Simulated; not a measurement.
# Nb6Sn5, PBE with spin-orbit coupling: a self-consistent calculation at fixed positions

Program: an electronic-structure code (development build), plane waves with its own PAW datasets. The cell is a known structure type with other elements put in, then strained and with its atoms displaced. It was generated, and needn't be a real material.

## Input

Lengths are in Å, energies in eV and positions fractional. Keys for the starting density, mixing and convergence are left out.

```yaml
crystal:
  lattice:
    - [6.495337, 0.00309, 0.018164]
    - [3.244992, -5.616179, 0.001037]
    - [2.14786, -0.007727, -6.149207]
  atoms:
    - { symbol: Nb, position: [0.923092, 0.647832, 0.255297] }
    - { symbol: Nb, position: [0.433318, 0.663587, 0.761286] }
    - { symbol: Nb, position: [0.080319, 0.336541, 0.751006] }
    - { symbol: Nb, position: [0.563484, 0.36037, 0.259323] }
    - { symbol: Sn, position: [0.162253, 0.670794, 0.499563] }
    - { symbol: Sn, position: [0.831713, 0.345784, 0.505481] }
    - { symbol: Sn, position: [0.344529, 0.333176, 0.990776] }
    - { symbol: Sn, position: [0.68308, 0.657576, 0.995627] }
    - { symbol: Nb, position: [0.264, 0.000943, 0.254807] }
    - { symbol: Nb, position: [0.719711, 0.994852, 0.754519] }
    - { symbol: Sn, position: [0.489018, 0.003671, 0.511854] }
kpoints:
  mp_grid: { grid: [4, 3, 3], shift: [0.0, 0.0, 0.0] }
magnetization:
  noncollinear: true
  spin_orbit: true
scf:
  occupations: { method: fermi_dirac }
hamiltonian:
  pseudopotentials: { kind: paw_fr }
  xc: pbe
basis:
  ecutwfc: 420
```

## Result

- Free energy: -57441.6374 eV per cell, -5221.9670 eV per atom (its zero depends on the PAW datasets)
- Energy extrapolated to zero smearing: -57441.5133 eV per cell
- Valence electrons: 148
- k-points at the start of the run: 19
- Spin: spinor wavefunctions, with every site's spin moment under 0.01 μB

Electrons near each atom are the smooth valence density's integral over a sphere (radii in Å: Nb 1.40, Sn 1.40). The spheres may overlap, only waves up to 11 Å⁻¹ are summed, and the values aren't ionic charges.

| Atom | Electrons |
|---|---|
| Nb 1 | 11.49 |
| Nb 2 | 11.51 |
| Nb 3 | 11.53 |
| Nb 4 | 11.47 |
| Sn 5 | 12.85 |
| Sn 6 | 12.90 |
| Sn 7 | 12.91 |
| Sn 8 | 13.01 |
| Nb 9 | 11.41 |
| Nb 10 | 11.56 |
| Sn 11 | 12.94 |

Long-wave Fourier components of the smooth valence density, as its integral over the cell times exp(-iG·r), in electrons:

| h k l | d, Å | Re | Im |
|---|---|---|---|
| 0 0 1 | 6.155 | -12.2 | 2.32 |
| 0 1 0 | 5.618 | -15.7 | 0.64 |
| 1 0 0 | 5.391 | -14.7 | -0.12 |
| 1 1 0 | 5.382 | -15.9 | -2.32 |
| 1 1 1 | 4.794 | -9.84 | -1.53 |
| 1 0 1 | 4.791 | -13.6 | -0.77 |
| 0 1 1 | 4.155 | -9.51 | 2.07 |
| 0 1 -1 | 4.144 | -10.7 | -1.95 |
| 1 0 -1 | 3.580 | -7.51 | 3.02 |
| 1 1 -1 | 3.573 | -8.30 | 3.30 |
| 1 -1 0 | 3.200 | -8.80 | -3.70 |
| 2 1 1 | 3.196 | -6.30 | -0.98 |
| 1 2 0 | 3.194 | -10.6 | 0.93 |
| 1 1 2 | 3.082 | -6.75 | 2.47 |

This state isn't known to be the ground state.
